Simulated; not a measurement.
# V4Co4Si4, a composed functional +U: a self-consistent calculation at fixed positions

Program: an electronic-structure code (development build), plane waves with its own PAW datasets. The cell is disordered. It was generated, and needn't be a real material.

## Input

Lengths are in Å, energies in eV and positions fractional. Keys for the starting density, mixing and convergence are left out.

```yaml
crystal:
  lattice:
    - [5.400671, -0.949112, 0.044556]
    - [0.276065, 4.731715, 0.155796]
    - [0.238816, -1.338206, 5.715565]
  atoms:
    - { symbol: V, position: [0.408706, 0.118776, 0.45855] }
    - { symbol: V, position: [0.961163, 0.263059, 0.529438] }
    - { symbol: V, position: [0.335383, 0.744596, 0.736046] }
    - { symbol: V, position: [0.886053, 0.884311, 0.801436] }
    - { symbol: Co, position: [0.741912, 0.900484, 0.20855] }
    - { symbol: Co, position: [0.914393, 0.497413, 0.017413] }
    - { symbol: Co, position: [0.147124, 0.048915, 0.131922] }
    - { symbol: Co, position: [0.664942, 0.575037, 0.453016] }
    - { symbol: Si, position: [0.598281, 0.228104, 0.857736] }
    - { symbol: Si, position: [0.316079, 0.643113, 0.136343] }
    - { symbol: Si, position: [0.062836, 0.770111, 0.419087] }
    - { symbol: Si, position: [0.225487, 0.279535, 0.831516] }
kpoints:
  mp_grid: { grid: [4, 4, 3], shift: [0.0, 0.0, 0.0] }
magnetization:
  spin_polarized: false
scf:
  occupations: { method: tetrahedron }
  lower_state_search: "off"
hamiltonian:
  pseudopotentials: { kind: paw }
  xc:
    exchange: { pbe: { weight: 1.0, kappa: 0.94, mu: 0.1106 } }
    correlation: { pbe: { weight: 1.0, beta: 0.0654 } }
  hubbard:
    projectors: all-electron-ortho-atomic
    sites:
      - { species: Co, l: d, u_eff: 1.74 }
      - { species: V, l: d, u_eff: 2.27 }
basis:
  ecutwfc: 420
```

## Result

- Free energy: -34295.9549 eV per cell, -2857.9962 eV per atom (its zero depends on the PAW datasets)
- Valence electrons: 136
- k-points at the start of the run: 26
- Spin: not polarised

Electrons near each atom are the smooth valence density's integral over a sphere (radii in Å: V 1.40, Co 1.39, Si 1.40). The spheres may overlap, only waves up to 11 Å⁻¹ are summed, and the values aren't ionic charges.

| Atom | Electrons |
|---|---|
| V 1 | 12.64 |
| V 2 | 12.56 |
| V 3 | 12.55 |
| V 4 | 12.70 |
| Co 5 | 17.17 |
| Co 6 | 17.30 |
| Co 7 | 17.44 |
| Co 8 | 17.03 |
| Si 9 | 3.90 |
| Si 10 | 4.01 |
| Si 11 | 4.43 |
| Si 12 | 4.69 |

Eigenvalues of the Hubbard occupation matrices (for one spin):

- V 1 3d: 0.26 0.35 0.40 0.45 0.56
- V 2 3d: 0.31 0.33 0.37 0.46 0.55
- V 3 3d: 0.27 0.36 0.38 0.45 0.59
- V 4 3d: 0.23 0.29 0.41 0.50 0.58
- Co 5 3d: 0.73 0.77 0.81 0.83 0.86
- Co 6 3d: 0.79 0.79 0.81 0.81 0.85
- Co 7 3d: 0.76 0.79 0.81 0.83 0.84
- Co 8 3d: 0.75 0.78 0.81 0.82 0.84

Long-wave Fourier components of the smooth valence density, as the integral over the cell of the density times exp(-iG·r), in electrons:

| h k l | d, Å | Re | Im |
|---|---|---|---|
| 0 0 1 | 5.752 | -1.85 | -10.3 |
| 1 0 0 | 5.435 | 17.7 | 13.9 |
| 0 1 0 | 4.630 | 11.3 | 10.1 |
| 1 0 1 | 4.089 | 32.7 | -3.76 |
| 0 1 -1 | 3.984 | 9.17 | 17.9 |
| 1 0 -1 | 3.825 | 13.7 | -3.41 |
| 1 -1 0 | 3.713 | 13.8 | -6.76 |
| 1 -1 1 | 3.438 | -10.3 | -15.8 |
| 1 1 0 | 3.361 | -11.4 | -22.3 |
| 0 1 1 | 3.319 | 0.83 | -3.21 |
| 1 1 -1 | 3.027 | 1.45 | -4.88 |
| 1 -1 -1 | 2.876 | 0.54 | 12.8 |
| 0 0 2 | 2.876 | 10.4 | -8.15 |
| 1 1 1 | 2.792 | -9.82 | 23.0 |

This state isn't known to be the ground state. Spin polarisation was switched off, and a magnetic state may lie much lower.
